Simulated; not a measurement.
# Hg4Zn4Br4S4, r2SCAN: a self-consistent calculation at fixed positions

Program: an electronic-structure code (development build), plane waves with its own PAW datasets. The cell is a known structure type with other elements put in, then strained and with its atoms displaced. It was generated, and needn't be a real material.

## Input

Lengths are in Å, energies in eV and positions fractional. Keys for the starting density, mixing and convergence are left out.

```yaml
crystal:
  lattice:
    - [8.726573, 0.004869, 0.013979]
    - [4.35832, -8.931194, 0.024653]
    - [-0.007158, 0.008867, -4.479427]
  atoms:
    - { symbol: Hg, position: [0.745941, 0.990668, 0.507889] }
    - { symbol: Hg, position: [0.232625, 0.021377, 0.53594] }
    - { symbol: Hg, position: [0.861244, 0.297079, 0.507942] }
    - { symbol: Hg, position: [0.154109, 0.693995, 0.483355] }
    - { symbol: Zn, position: [0.594413, 0.271567, 0.021505] }
    - { symbol: Zn, position: [0.405635, 0.744029, 0.995502] }
    - { symbol: Zn, position: [0.826092, 0.726669, 0.058836] }
    - { symbol: Zn, position: [0.171045, 0.278419, 0.989703] }
    - { symbol: Br, position: [0.767947, 0.488874, 0.936142] }
    - { symbol: Br, position: [0.261907, 0.501952, 0.061255] }
    - { symbol: Br, position: [0.475768, 0.005649, 0.922478] }
    - { symbol: Br, position: [0.993868, 0.0002, 0.980058] }
    - { symbol: S, position: [0.581495, 0.272048, 0.467223] }
    - { symbol: S, position: [0.384102, 0.749729, 0.415322] }
    - { symbol: S, position: [0.886731, 0.735596, 0.507117] }
    - { symbol: S, position: [0.129476, 0.267593, 0.547191] }
kpoints:
  mp_grid: { grid: [3, 2, 4], shift: [0.5, 0.0, 0.5] }
magnetization:
  spin_polarized: false
scf:
  occupations: { method: fermi_dirac, width: 0.0386 }
  lower_state_search: "off"
hamiltonian:
  pseudopotentials: { kind: paw }
  xc: r2scan
basis:
  ecutwfc: 500
```

## Result

- Free energy: -83405.8036 eV per cell, -5212.8627 eV per atom (its zero depends on the PAW datasets)
- Energy extrapolated to zero smearing: -83405.7872 eV per cell
- Valence electrons: 180
- k-points at the start of the run: 12
- Spin: not polarised

Electrons near each atom are the smooth valence density's integral over a sphere (radii in Å: Hg 1.40, Zn 1.40, Br 1.40, S 1.32). The spheres may overlap, only waves up to 11 Å⁻¹ are summed, and the values aren't ionic charges.

| Atom | Electrons |
|---|---|
| Hg 1 | 18.67 |
| Hg 2 | 18.80 |
| Hg 3 | 18.75 |
| Hg 4 | 18.89 |
| Zn 5 | 11.54 |
| Zn 6 | 11.68 |
| Zn 7 | 11.39 |
| Zn 8 | 11.51 |
| Br 9 | 6.18 |
| Br 10 | 6.19 |
| Br 11 | 6.14 |
| Br 12 | 6.09 |
| S 13 | 5.56 |
| S 14 | 5.83 |
| S 15 | 5.84 |
| S 16 | 5.93 |

Long-wave Fourier components of the smooth valence density, as its integral over the cell times exp(-iG·r), in electrons:

| h k l | d, Å | Re | Im |
|---|---|---|---|
| 0 1 0 | 8.934 | 17.9 | -2.16 |
| 1 0 0 | 7.845 | 15.1 | -2.89 |
| 1 1 0 | 7.838 | 10.6 | -0.76 |
| 1 -1 0 | 4.922 | -19.8 | 1.06 |
| 1 2 0 | 4.917 | -24.4 | -1.57 |
| 0 0 1 | 4.479 | -21.9 | 0.79 |
| 0 2 0 | 4.467 | -30.0 | 0.22 |
| 2 1 0 | 4.363 | -30.9 | -4.42 |
| 0 1 -1 | 4.011 | -30.6 | -6.48 |
| 0 1 1 | 3.998 | -15.9 | 8.25 |
| 2 0 0 | 3.922 | -38.1 | 0.19 |
| 2 2 0 | 3.919 | -29.7 | 0.99 |
| 1 1 -1 | 3.897 | -28.7 | 1.14 |
| 1 0 -1 | 3.892 | -27.2 | -1.36 |

This state isn't known to be the ground state.
